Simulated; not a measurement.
# CoOs3, PBE +U: a self-consistent calculation at fixed positions

Program: an electronic-structure code (development build), plane waves with its own PAW datasets. The cell is a known structure type with other elements put in, then strained and with its atoms displaced. It was generated, and needn't be a real material.

## Input

Lengths are in Å, energies in eV and positions fractional. Keys for the starting density, mixing and convergence are left out.

```yaml
crystal:
  lattice:
    - [3.721966, 0.002791, -0.031009]
    - [0.002791, 3.724722, -0.03865]
    - [-0.031009, -0.03865, 3.788698]
  atoms:
    - { symbol: Co, position: [0.981566, 0.971172, 0.002573], spin: 3, spin_axis: [0.44282, -0.00885, 0.89657] }
    - { symbol: Os, position: [0.996408, 0.508863, 0.550304], spin: 2, spin_axis: [0.45154, 0.0094, -0.8922] }
    - { symbol: Os, position: [0.550482, 0.995768, 0.505554], spin: 2, spin_axis: [0.44282, -0.00885, 0.89657] }
    - { symbol: Os, position: [0.548374, 0.46768, 0.978743], spin: 2, spin_axis: [0.45154, 0.0094, -0.8922] }
kpoints:
  mp_grid: { grid: [5, 5, 5], shift: [0.0, 0.5, 0.0] }
magnetization:
  noncollinear: true
  spin_orbit: false
scf:
  occupations: { method: fermi_dirac, width: 0.0125 }
hamiltonian:
  pseudopotentials: { kind: paw }
  xc: pbe
  hubbard:
    projectors: all-electron-ortho-atomic
    sites: [{ species: Co, l: d, u_eff: 6.99 }]
basis:
  ecutwfc: 420
```

## Result

- Free energy: -39273.4493 eV per cell, -9818.3623 eV per atom (its zero depends on the PAW datasets)
- Energy extrapolated to zero smearing: -39273.4487 eV per cell
- Valence electrons: 65
- k-points at the start of the run: 125
- Spin: spinor wavefunctions
- Total spin moment of the cell: about (0.7, 0.0, 1.5) μB

Electrons near each atom are the smooth valence density's integral over a sphere (radii in Å: Co 1.39, Os 1.40). The spheres may overlap, only waves up to 11 Å⁻¹ are summed, and the values aren't ionic charges. The spin moments are the program's own, under a smooth weight round each atom that overlaps its neighbours', so an atom can show some of a neighbour's spin and they needn't add up to the total.

| Atom | Electrons | Spin moment (x, y, z), μB |
|---|---|---|
| Co 1 | 17.36 | 0.77, -0.02, 1.60 |
| Os 2 | 15.45 | -0.08, 0.00, -0.17 |
| Os 3 | 15.35 | 0.01, 0.00, 0.03 |
| Os 4 | 15.39 | 0.03, 0.00, 0.05 |

Eigenvalues of the Hubbard occupation matrices (spin and orbital together):

- Co 1 3d: 0.09 0.14 0.87 0.87 0.92 0.93 0.95 0.96 0.97 0.98

Long-wave Fourier components of the smooth valence density, as its integral over the cell times exp(-iG·r), in electrons:

| h k l | d, Å | Re | Im |
|---|---|---|---|
| 0 0 1 | 3.788 | 3.31 | 5.11 |
| 0 1 0 | 3.724 | 2.93 | 1.19 |
| 1 0 0 | 3.722 | 3.89 | 8.57 |
| 0 1 -1 | 2.683 | 3.39 | 3.38 |
| 1 0 -1 | 2.677 | 4.65 | 0.04 |
| 1 1 0 | 2.634 | 3.69 | 5.16 |
| 1 0 1 | 2.633 | 3.83 | 2.03 |
| 1 -1 0 | 2.631 | 3.38 | -2.58 |
| 0 1 1 | 2.629 | 3.65 | -3.47 |
| 1 1 -1 | 2.190 | 27.1 | 1.97 |
| 1 -1 1 | 2.164 | 26.7 | -6.50 |
| 1 -1 -1 | 2.158 | 25.7 | -3.50 |
| 1 1 1 | 2.136 | 26.2 | -0.80 |
| 0 0 2 | 1.894 | 21.7 | -2.08 |

This state isn't known to be the ground state.
